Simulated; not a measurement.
# Co2Ti2O6, PBE +U: a self-consistent calculation at fixed positions

Program: an electronic-structure code (development build), plane waves with its own PAW datasets. The cell is a known structure type with other elements put in, at an estimated volume. It was generated, and needn't be a real material.

## Input

Lengths are in Å, energies in eV and positions fractional. Keys for the starting density, mixing and convergence are left out.

```yaml
crystal:
  lattice:
    - [5.09524432, 0.0, 0.0]
    - [-2.54762166, 4.41261751, 0.0]
    - [-2.54762166, 1.47087217, 4.70359512]
  atoms:
    - { symbol: Co, position: [0.35543, 0.64457, 0.06629], spin: 3.0 }
    - { symbol: Co, position: [0.64457, 0.35543, 0.93371], spin: 3.0 }
    - { symbol: Ti, position: [0.14643, 0.85357, 0.43929], spin: 1.0 }
    - { symbol: Ti, position: [0.85357, 0.14643, 0.56071], spin: 1.0 }
    - { symbol: O, position: [0.56215, 0.77853, 0.73494] }
    - { symbol: O, position: [0.22147, 0.04868, 0.73494] }
    - { symbol: O, position: [0.95132, 0.43785, 0.73494] }
    - { symbol: O, position: [0.43785, 0.22147, 0.26506] }
    - { symbol: O, position: [0.77853, 0.95132, 0.26506] }
    - { symbol: O, position: [0.04868, 0.56215, 0.26506] }
kpoints:
  mp_grid: { grid: [4, 4, 4], shift: [0.0, 0.0, 0.5] }
magnetization:
  spin_polarized: true
scf:
  occupations: { method: methfessel_paxton, width: 0.1307 }
hamiltonian:
  pseudopotentials: { kind: paw }
  xc: pbe
  hubbard:
    projectors: all-electron-ortho-atomic
    sites:
      - { species: Co, l: d, u_eff: 6.95 }
      - { species: Ti, l: d, u_eff: 5.28 }
basis:
  ecutwfc: 420
```

## Result

- Free energy: -18650.9021 eV per cell, -1865.0902 eV per atom (its zero depends on the PAW datasets)
- Energy extrapolated to zero smearing: -18650.9021 eV per cell
- Valence electrons: 94
- k-points at the start of the run: 32 (the crystal's symmetry wasn't imposed)
- Spin: collinear
- Total spin moment of the cell: about 6.0 μB

Electrons near each atom are the smooth valence density's integral over a sphere (radii in Å: Co 1.39, Ti 1.40, O 0.95). The spheres may overlap, only waves up to 11 Å⁻¹ are summed, and the values aren't ionic charges. The spin moments are the program's own, from other spheres that don't overlap.

| Atom | Electrons | Spin moment, μB |
|---|---|---|
| Co 1 | 16.29 | 2.63 |
| Co 2 | 16.29 | 2.63 |
| Ti 3 | 11.91 | 0.04 |
| Ti 4 | 11.91 | 0.04 |
| O 5 | 5.79 | 0.03 |
| O 6 | 5.79 | 0.03 |
| O 7 | 5.79 | 0.03 |
| O 8 | 5.79 | 0.03 |
| O 9 | 5.79 | 0.03 |
| O 10 | 5.79 | 0.03 |

Long-wave Fourier components of the smooth valence density, as its integral over the cell times exp(-iG·r), in electrons:

| h k l | d, Å | Re | Im |
|---|---|---|---|
| 0 0 1 | 4.704 | 6.47 | 0.00 |
| 0 1 0 | 4.212 | -4.59 | 0.00 |
| 1 0 0 | 4.212 | -4.59 | 0.00 |
| 1 -1 -1 | 4.212 | -4.59 | 0.00 |
| 0 1 1 | 3.741 | -14.2 | 0.00 |
| 1 0 -1 | 3.741 | -14.2 | 0.00 |
| 1 -1 0 | 3.741 | -14.2 | 0.00 |
| 0 1 -1 | 2.755 | -29.9 | 0.00 |
| 1 0 1 | 2.755 | -29.9 | 0.00 |
| 1 -1 -2 | 2.755 | -29.9 | 0.00 |
| 1 1 0 | 2.548 | 23.5 | 0.00 |
| 1 -2 -1 | 2.548 | 23.5 | 0.00 |
| 2 -1 -1 | 2.548 | 23.5 | 0.00 |
| 0 1 2 | 2.377 | 1.29 | 0.00 |

This state isn't known to be the ground state.
